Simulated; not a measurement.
# Pt4Hg2Se6, RPBE: a self-consistent calculation at fixed positions

Program: an electronic-structure code (development build), plane waves with its own PAW datasets. The cell matches entry 9016399 of the Crystallography Open Database, at 1.045 times its volume per atom.

## Input

Lengths are in Å, energies in eV and positions fractional. Keys for the starting density, mixing and convergence are left out.

```yaml
crystal:
  lattice:
    - [7.456003, 0.0, 0.0]
    - [0.0, 7.456003, 0.0]
    - [0.0, 0.0, 5.373554]
  atoms:
    - { symbol: Pt, position: [0.0, 0.0, 0.0] }
    - { symbol: Pt, position: [0.5, 0.0, 0.0] }
    - { symbol: Pt, position: [0.0, 0.5, 0.0] }
    - { symbol: Pt, position: [0.5, 0.5, 0.0] }
    - { symbol: Hg, position: [0.33333, 0.66667, 0.3507] }
    - { symbol: Hg, position: [0.66667, 0.33333, 0.6493] }
    - { symbol: Se, position: [0.8196, 0.1804, 0.2492] }
    - { symbol: Se, position: [0.8196, 0.6392, 0.2492] }
    - { symbol: Se, position: [0.3608, 0.1804, 0.2492] }
    - { symbol: Se, position: [0.1804, 0.8196, 0.7508] }
    - { symbol: Se, position: [0.6392, 0.8196, 0.7508] }
    - { symbol: Se, position: [0.1804, 0.3608, 0.7508] }
kpoints:
  mp_grid: { grid: [3, 3, 4], shift: [0.0, 0.0, 0.5] }
magnetization:
  spin_polarized: false
scf:
  occupations: { method: fermi_dirac }
  lower_state_search: "off"
hamiltonian:
  pseudopotentials: { kind: paw }
  xc: rpbe
basis:
  ecutwfc: 420
```

## Result

- Free energy: -110648.4870 eV per cell, -9220.7073 eV per atom (its zero depends on the PAW datasets)
- Energy extrapolated to zero smearing: -110648.3313 eV per cell
- Valence electrons: 208
- k-points at the start of the run: 12
- Spin: not polarised

Electrons near each atom are the smooth valence density's integral over a sphere (radii in Å: Pt 1.40, Hg 1.40, Se 1.40). The spheres may overlap, only waves up to 11 Å⁻¹ are summed, and the values aren't ionic charges.

| Atom | Electrons |
|---|---|
| Pt 1 | 16.90 |
| Pt 2 | 17.31 |
| Pt 3 | 17.31 |
| Pt 4 | 16.77 |
| Hg 5 | 18.54 |
| Hg 6 | 18.54 |
| Se 7 | 14.95 |
| Se 8 | 15.14 |
| Se 9 | 15.14 |
| Se 10 | 14.95 |
| Se 11 | 15.14 |
| Se 12 | 15.14 |

Long-wave Fourier components of the smooth valence density, as the integral over the cell of the density times exp(-iG·r), in electrons:

| h k l | d, Å | Re | Im |
|---|---|---|---|
| 0 1 0 | 7.456 | -12.2 | 0.00 |
| 1 0 0 | 7.456 | -12.2 | 0.00 |
| 0 0 1 | 5.374 | 41.2 | 0.00 |
| 1 1 0 | 5.272 | 7.95 | 0.00 |
| 1 -1 0 | 5.272 | -11.1 | 0.00 |
| 0 1 1 | 4.359 | 4.05 | 0.00 |
| 0 1 -1 | 4.359 | 14.5 | 0.00 |
| 1 0 1 | 4.359 | 14.5 | 0.00 |
| 1 0 -1 | 4.359 | 4.05 | 0.00 |
| 1 1 1 | 3.763 | -17.3 | 0.00 |
| 1 1 -1 | 3.763 | -17.3 | 0.00 |
| 1 -1 1 | 3.763 | 3.36 | 0.00 |
| 1 -1 -1 | 3.763 | 13.7 | 0.00 |
| 0 2 0 | 3.728 | 1.13 | 0.00 |

This state isn't known to be the ground state.
